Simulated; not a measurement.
# HoGe, BLYP: a self-consistent calculation at fixed positions

Program: an electronic-structure code (development build), plane waves with its own PAW datasets. The cell is a known structure type with other elements put in, at an estimated volume. It was generated, and needn't be a real material.

## Input

Lengths are in Å, energies in eV and positions fractional. Keys for the starting density, mixing and convergence are left out.

```yaml
crystal:
  lattice:
    - [3.456707, 0.0, 0.0]
    - [0.0, 3.456707, 0.0]
    - [0.0, 0.0, 3.456707]
  atoms:
    - { symbol: Ho, position: [0.0, 0.0, 0.0] }
    - { symbol: Ge, position: [0.5, 0.5, 0.5] }
kpoints:
  mp_grid: { grid: [5, 5, 5], shift: [0.0, 0.0, 0.0] }
magnetization:
  spin_polarized: false
scf:
  occupations: { method: fermi_dirac, width: 0.0339 }
  lower_state_search: "off"
hamiltonian:
  pseudopotentials: { kind: paw }
  xc: blyp
basis:
  ecutwfc: 420
```

## Result

- Free energy: -15645.2378 eV per cell, -7822.6189 eV per atom (its zero depends on the PAW datasets)
- Energy extrapolated to zero smearing: -15645.1770 eV per cell
- Valence electrons: 35
- k-points at the start of the run: 10
- Spin: not polarised

Electrons near each atom are the smooth valence density's integral over a sphere (radii in Å: Ho 1.40, Ge 1.40). The spheres may overlap, only waves up to 11 Å⁻¹ are summed, and the values aren't ionic charges.

| Atom | Electrons |
|---|---|
| Ho 1 | 19.10 |
| Ge 2 | 13.04 |

Long-wave Fourier components of the smooth valence density, as the integral over the cell of the density times exp(-iG·r), in electrons:

| h k l | d, Å | Re | Im |
|---|---|---|---|
| 0 0 1 | 3.457 | 4.35 | 0.00 |
| 0 1 0 | 3.457 | 4.35 | 0.00 |
| 1 0 0 | 3.457 | 4.35 | 0.00 |
| 0 1 1 | 2.444 | 20.1 | 0.00 |
| 0 1 -1 | 2.444 | 20.1 | 0.00 |
| 1 0 1 | 2.444 | 20.1 | 0.00 |
| 1 0 -1 | 2.444 | 20.1 | 0.00 |
| 1 1 0 | 2.444 | 20.1 | 0.00 |
| 1 -1 0 | 2.444 | 20.1 | 0.00 |
| 1 1 1 | 1.996 | 2.24 | 0.00 |
| 1 1 -1 | 1.996 | 2.24 | 0.00 |
| 1 -1 1 | 1.996 | 2.24 | 0.00 |
| 1 -1 -1 | 1.996 | 2.24 | 0.00 |
| 0 0 2 | 1.728 | 14.1 | 0.00 |

A later search on this cell and these settings reached a state 13 meV per atom lower, so the state above isn't the ground state. Spin polarisation was switched off, and a magnetic state may lie much lower.
